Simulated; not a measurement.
# Si4N6Na2, a composed functional: a self-consistent calculation at fixed positions

Program: an electronic-structure code (development build), plane waves with its own PAW datasets. The cell is strained, with displaced atoms. It was generated, and needn't be a real material. It carries a charge of +1 e.

## Input

Lengths are in Å, energies in eV and positions fractional. Keys for the starting density, mixing and convergence are left out.

```yaml
crystal:
  lattice:
    - [4.601221, 2.698328, 0.080787]
    - [4.608329, -2.71056, 0.067431]
    - [-0.076363, -0.011842, -4.847083]
  atoms:
    - { symbol: Si, position: [0.992927, 0.316708, 0.981271] }
    - { symbol: Si, position: [0.965219, 0.674726, 0.48862] }
    - { symbol: Si, position: [0.667878, 0.989577, 0.999014] }
    - { symbol: Si, position: [0.313339, 0.028573, 0.510388] }
    - { symbol: "N", position: [0.051414, 0.385052, 0.629026] }
    - { symbol: "N", position: [0.890771, 0.622942, 0.104262] }
    - { symbol: "N", position: [0.630361, 0.896157, 0.623842] }
    - { symbol: "N", position: [0.396838, 0.051944, 0.098889] }
    - { symbol: "N", position: [0.19268, 0.827222, 0.536982] }
    - { symbol: "N", position: [0.819748, 0.180241, 0.019791] }
    - { symbol: Na, position: [0.339394, 0.642757, 0.032624] }
    - { symbol: Na, position: [0.630867, 0.34585, 0.534452] }
kpoints:
  mp_grid: { grid: [4, 4, 4], shift: [0.0, 0.0, 0.5] }
magnetization:
  spin_polarized: false
scf:
  occupations: { method: fermi_dirac }
  lower_state_search: "off"
hamiltonian:
  pseudopotentials: { kind: paw }
  xc: { exchange: { rpw86: 0.53, slater: 0.47 }, correlation: pbe }
total_charge: 1
basis:
  ecutwfc: 420
```

## Result

- Free energy: -7728.9967 eV per cell, -644.0831 eV per atom (its zero depends on the PAW datasets)
- Energy extrapolated to zero smearing: -7728.9392 eV per cell
- Valence electrons: 63
- k-points at the start of the run: 32
- Spin: not polarised

Electrons near each atom are the smooth valence density's integral over a sphere (radii in Å: Si 1.40, N 1.02, Na 1.40). The spheres may overlap, only waves up to 11 Å⁻¹ are summed, and the values aren't ionic charges.

| Atom | Electrons |
|---|---|
| Si 1 | 6.59 |
| Si 2 | 5.76 |
| Si 3 | 6.84 |
| Si 4 | 6.21 |
| N 5 | 5.33 |
| N 6 | 5.26 |
| N 7 | 5.33 |
| N 8 | 5.29 |
| N 9 | 5.21 |
| N 10 | 5.46 |
| Na 11 | 8.43 |
| Na 12 | 8.46 |

Long-wave Fourier components of the smooth valence density, as the integral over the cell of the density times exp(-iG·r), in electrons:

| h k l | d, Å | Re | Im |
|---|---|---|---|
| 0 0 1 | 4.845 | 1.09 | 1.88 |
| 0 1 0 | 4.669 | -1.48 | 0.70 |
| 1 0 0 | 4.658 | -2.46 | 1.42 |
| 1 1 0 | 4.603 | 2.71 | -0.97 |
| 1 0 -1 | 3.393 | 2.31 | -3.44 |
| 1 1 -1 | 3.392 | -0.78 | 0.45 |
| 0 1 -1 | 3.382 | -2.31 | 3.39 |
| 0 1 1 | 3.342 | 2.64 | 3.27 |
| 1 0 1 | 3.324 | -1.49 | -2.19 |
| 1 1 1 | 3.285 | 0.07 | -0.23 |
| 1 -1 0 | 2.704 | -13.1 | -0.02 |
| 1 2 0 | 2.672 | -8.01 | -2.63 |
| 2 1 0 | 2.666 | -9.01 | -4.29 |
| 0 0 2 | 2.423 | 20.0 | -18.2 |

This state isn't known to be the ground state.
